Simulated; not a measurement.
# Ag6Te4Rb2Au, PBE: a self-consistent calculation at fixed positions

Program: an electronic-structure code (development build), plane waves with its own PAW datasets. The cell is a crystal's, with a point defect. It was generated, and needn't be a real material.

## Input

Lengths are in Å, energies in eV and positions fractional. Keys for the starting density, mixing and convergence are left out.

```yaml
crystal:
  lattice:
    - [-0.104624, 4.815792, -0.194003]
    - [8.85558, -2.606698, -0.18641]
    - [3.871773, 0.273104, -8.753102]
  atoms:
    - { symbol: Ag, position: [0.697591, 0.383578, 0.535302] }
    - { symbol: Ag, position: [0.299486, 0.616934, 0.45755] }
    - { symbol: Te, position: [0.526569, 0.045633, 0.770519] }
    - { symbol: Te, position: [0.47368, 0.960889, 0.224919] }
    - { symbol: Te, position: [0.196274, 0.395361, 0.304197] }
    - { symbol: Te, position: [0.794897, 0.598107, 0.700593] }
    - { symbol: Ag, position: [0.079751, 0.128881, 0.591383] }
    - { symbol: Ag, position: [0.941228, 0.874691, 0.412923] }
    - { symbol: Rb, position: [0.136153, 0.270422, 0.954443] }
    - { symbol: Rb, position: [0.873076, 0.734016, 0.044426] }
    - { symbol: Ag, position: [0.59625, 0.175742, 0.371822] }
    - { symbol: Ag, position: [0.419216, 0.826089, 0.624995] }
    - { symbol: Au, position: [0.794436, 0.39505, 0.081346] }
kpoints:
  mp_grid: { grid: [4, 3, 2], shift: [0.0, 0.5, 0.0] }
magnetization:
  spin_polarized: false
scf:
  occupations: { method: fermi_dirac }
  lower_state_search: "off"
hamiltonian:
  pseudopotentials: { kind: paw }
  xc: pbe
basis:
  ecutwfc: 420
```

## Result

- Free energy: -93149.5174 eV per cell, -7165.3475 eV per atom (its zero depends on the PAW datasets)
- Energy extrapolated to zero smearing: -93149.4667 eV per cell
- Valence electrons: 215
- k-points at the start of the run: 14
- Spin: not polarised

Electrons near each atom are the smooth valence density's integral over a sphere (radii in Å: Ag 1.40, Te 1.40, Rb 1.40, Au 1.40). The spheres may overlap, only waves up to 11 Å⁻¹ are summed, and the values aren't ionic charges.

| Atom | Electrons |
|---|---|
| Ag 1 | 17.97 |
| Ag 2 | 17.95 |
| Te 3 | 14.12 |
| Te 4 | 14.11 |
| Te 5 | 14.08 |
| Te 6 | 14.05 |
| Ag 7 | 18.01 |
| Ag 8 | 18.00 |
| Rb 9 | 7.53 |
| Rb 10 | 7.49 |
| Ag 11 | 18.08 |
| Ag 12 | 17.96 |
| Au 13 | 17.87 |

Long-wave Fourier components of the smooth valence density, as its integral over the cell times exp(-iG·r), in electrons:

| h k l | d, Å | Re | Im |
|---|---|---|---|
| 0 0 1 | 8.602 | -64.8 | -9.07 |
| 0 1 0 | 7.920 | 3.56 | -12.2 |
| 0 1 1 | 7.750 | -22.1 | -2.09 |
| 0 1 -1 | 4.864 | 3.67 | -14.2 |
| 0 1 2 | 4.747 | -19.1 | 4.49 |
| 1 -1 0 | 4.692 | -31.6 | -10.4 |
| 1 0 0 | 4.501 | -12.5 | 14.0 |
| 0 2 1 | 4.399 | 34.8 | 10.5 |
| 1 0 1 | 4.367 | 4.76 | 10.1 |
| 0 0 2 | 4.301 | 15.2 | -11.9 |
| 1 -1 -1 | 4.204 | -9.75 | -15.0 |
| 1 -1 1 | 4.039 | 3.70 | 0.35 |
| 0 2 0 | 3.960 | 4.33 | 13.8 |
| 0 2 2 | 3.875 | -16.9 | 6.57 |

This state isn't known to be the ground state.
